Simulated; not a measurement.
# Ge2ThRu2, a composed functional: a self-consistent calculation at fixed positions

Program: an electronic-structure code (development build), plane waves with its own PAW datasets. The cell is a known structure type with other elements put in, at an estimated volume. It was generated, and needn't be a real material.

## Input

Lengths are in Å, energies in eV and positions fractional. Keys for the starting density, mixing and convergence are left out.

```yaml
crystal:
  lattice:
    - [0.0, 4.230355, 0.0]
    - [4.230355, 0.0, 0.0]
    - [2.115178, 2.115178, -5.021422]
  atoms:
    - { symbol: Ge, position: [0.375, 0.375, 0.25] }
    - { symbol: Ge, position: [0.625, 0.625, 0.75] }
    - { symbol: Th, position: [0.0, 0.0, 0.0] }
    - { symbol: Ru, position: [0.75, 0.25, 0.5] }
    - { symbol: Ru, position: [0.25, 0.75, 0.5] }
kpoints:
  mp_grid: { grid: [5, 5, 4], shift: [0.0, 0.0, 0.5] }
magnetization:
  spin_polarized: false
scf:
  occupations: { method: cold, width: 0.0283 }
  lower_state_search: "off"
hamiltonian:
  pseudopotentials: { kind: paw }
  xc: { exchange: slater, correlation: pbe }
basis:
  ecutwfc: 420
```

## Result

- Free energy: -32549.5004 eV per cell, -6509.9001 eV per atom (its zero depends on the PAW datasets)
- Energy extrapolated to zero smearing: -32549.5004 eV per cell
- Valence electrons: 72
- k-points at the start of the run: 30
- Spin: not polarised

Electrons near each atom are the smooth valence density's integral over a sphere (radii in Å: Ge 1.40, Th 1.40, Ru 1.40). The spheres may overlap, only waves up to 11 Å⁻¹ are summed, and the values aren't ionic charges.

| Atom | Electrons |
|---|---|
| Ge 1 | 13.53 |
| Ge 2 | 13.53 |
| Th 3 | 8.46 |
| Ru 4 | 15.36 |
| Ru 5 | 15.36 |

Long-wave Fourier components of the smooth valence density, as its integral over the cell times exp(-iG·r), in electrons:

| h k l | d, Å | Re | Im |
|---|---|---|---|
| 0 0 1 | 5.021 | -18.8 | 0.00 |
| 0 1 0 | 3.899 | -9.67 | 0.00 |
| 0 1 1 | 3.899 | -9.67 | 0.00 |
| 1 0 0 | 3.899 | -9.67 | 0.00 |
| 1 0 1 | 3.899 | -9.67 | 0.00 |
| 1 1 1 | 2.991 | 3.76 | 0.00 |
| 1 -1 0 | 2.991 | 3.77 | 0.00 |
| 0 1 2 | 2.625 | 15.3 | 0.00 |
| 0 1 -1 | 2.625 | 15.3 | 0.00 |
| 1 0 -1 | 2.625 | 15.3 | 0.00 |
| 1 0 2 | 2.625 | 15.3 | 0.00 |
| 1 1 0 | 2.570 | 18.9 | 0.00 |
| 1 -1 -1 | 2.570 | 18.9 | 0.00 |
| 1 1 2 | 2.570 | 18.9 | 0.00 |

This state isn't known to be the ground state.
